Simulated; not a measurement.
# Cl2Sm2Bi4O8, PBE: a self-consistent calculation at fixed positions

Program: an electronic-structure code (development build), plane waves with its own PAW datasets. The cell is a slab in vacuum. It was generated, and needn't be a real material.

## Input

Lengths are in Å, energies in eV and positions fractional. Keys for the starting density, mixing and convergence are left out.

```yaml
crystal:
  lattice:
    - [9.007218, 0.0, 0.0]
    - [0.041298, 3.847965, 0.0]
    - [0.0, 0.0, 15.105451]
  atoms:
    - { symbol: Cl, position: [0.493143, 0.941264, 0.181355] }
    - { symbol: Cl, position: [0.486974, 0.037953, 0.447803] }
    - { symbol: Sm, position: [0.001134, 0.919627, 0.1909] }
    - { symbol: Sm, position: [0.007089, 0.995066, 0.43695] }
    - { symbol: Bi, position: [0.721999, 0.503623, 0.077164] }
    - { symbol: Bi, position: [0.74256, 0.535446, 0.323947] }
    - { symbol: Bi, position: [0.259603, 0.52218, 0.06218] }
    - { symbol: Bi, position: [0.255896, 0.4966, 0.286689] }
    - { symbol: O, position: [0.831693, 0.582594, 0.194978] }
    - { symbol: O, position: [0.824833, 0.551225, 0.439865] }
    - { symbol: O, position: [0.858313, 0.985375, 0.055611] }
    - { symbol: O, position: [0.863819, 0.978506, 0.31227] }
    - { symbol: O, position: [0.152611, 0.474991, 0.179705] }
    - { symbol: O, position: [0.17665, 0.508928, 0.427325] }
    - { symbol: O, position: [0.133893, 0.980017, 0.056749] }
    - { symbol: O, position: [0.170683, 0.067717, 0.330365] }
kpoints:
  mp_grid: { grid: [2, 5, 1], shift: [0.0, 0.0, 0.0] }
magnetization:
  spin_polarized: false
scf:
  occupations: { method: fermi_dirac }
  lower_state_search: "off"
hamiltonian:
  pseudopotentials: { kind: paw }
  xc: pbe
basis:
  ecutwfc: 420
```

## Result

- Free energy: -72764.2704 eV per cell, -4547.7669 eV per atom (its zero depends on the PAW datasets)
- Energy extrapolated to zero smearing: -72763.5185 eV per cell
- Valence electrons: 154
- k-points at the start of the run: 6
- Spin: not polarised

Electrons near each atom are the smooth valence density's integral over a sphere (radii in Å: Cl 1.28, Sm 1.40, Bi 1.40, O 0.95). The spheres may overlap, only waves up to 11 Å⁻¹ are summed, and the values aren't ionic charges.

| Atom | Electrons |
|---|---|
| Cl 1 | 6.17 |
| Cl 2 | 6.07 |
| Sm 3 | 14.13 |
| Sm 4 | 13.73 |
| Bi 5 | 12.75 |
| Bi 6 | 13.21 |
| Bi 7 | 12.89 |
| Bi 8 | 13.38 |
| O 9 | 5.85 |
| O 10 | 5.71 |
| O 11 | 5.55 |
| O 12 | 5.80 |
| O 13 | 5.97 |
| O 14 | 5.53 |
| O 15 | 5.62 |
| O 16 | 5.77 |

Long-wave Fourier components of the smooth valence density, as its integral over the cell times exp(-iG·r), in electrons:

| h k l | d, Å | Re | Im |
|---|---|---|---|
| 0 0 1 | 15.105 | 3.58 | -98.8 |
| 1 0 0 | 9.007 | 37.3 | -2.00 |
| 1 0 1 | 7.736 | -5.71 | -26.8 |
| 1 0 -1 | 7.736 | -3.50 | 22.7 |
| 0 0 2 | 7.553 | -0.96 | -2.19 |
| 1 0 2 | 5.787 | -2.74 | 3.45 |
| 1 0 -2 | 5.787 | -0.53 | -2.02 |
| 0 0 3 | 5.035 | 2.63 | -33.8 |
| 2 0 0 | 4.503 | -24.9 | -2.10 |
| 1 0 3 | 4.395 | -2.28 | -7.86 |
| 1 0 -3 | 4.395 | -8.74 | 7.45 |
| 2 0 1 | 4.316 | -16.6 | 15.1 |
| 2 0 -1 | 4.316 | -15.1 | -19.5 |
| 2 0 2 | 3.868 | 0.70 | -3.81 |

This state isn't known to be the ground state.
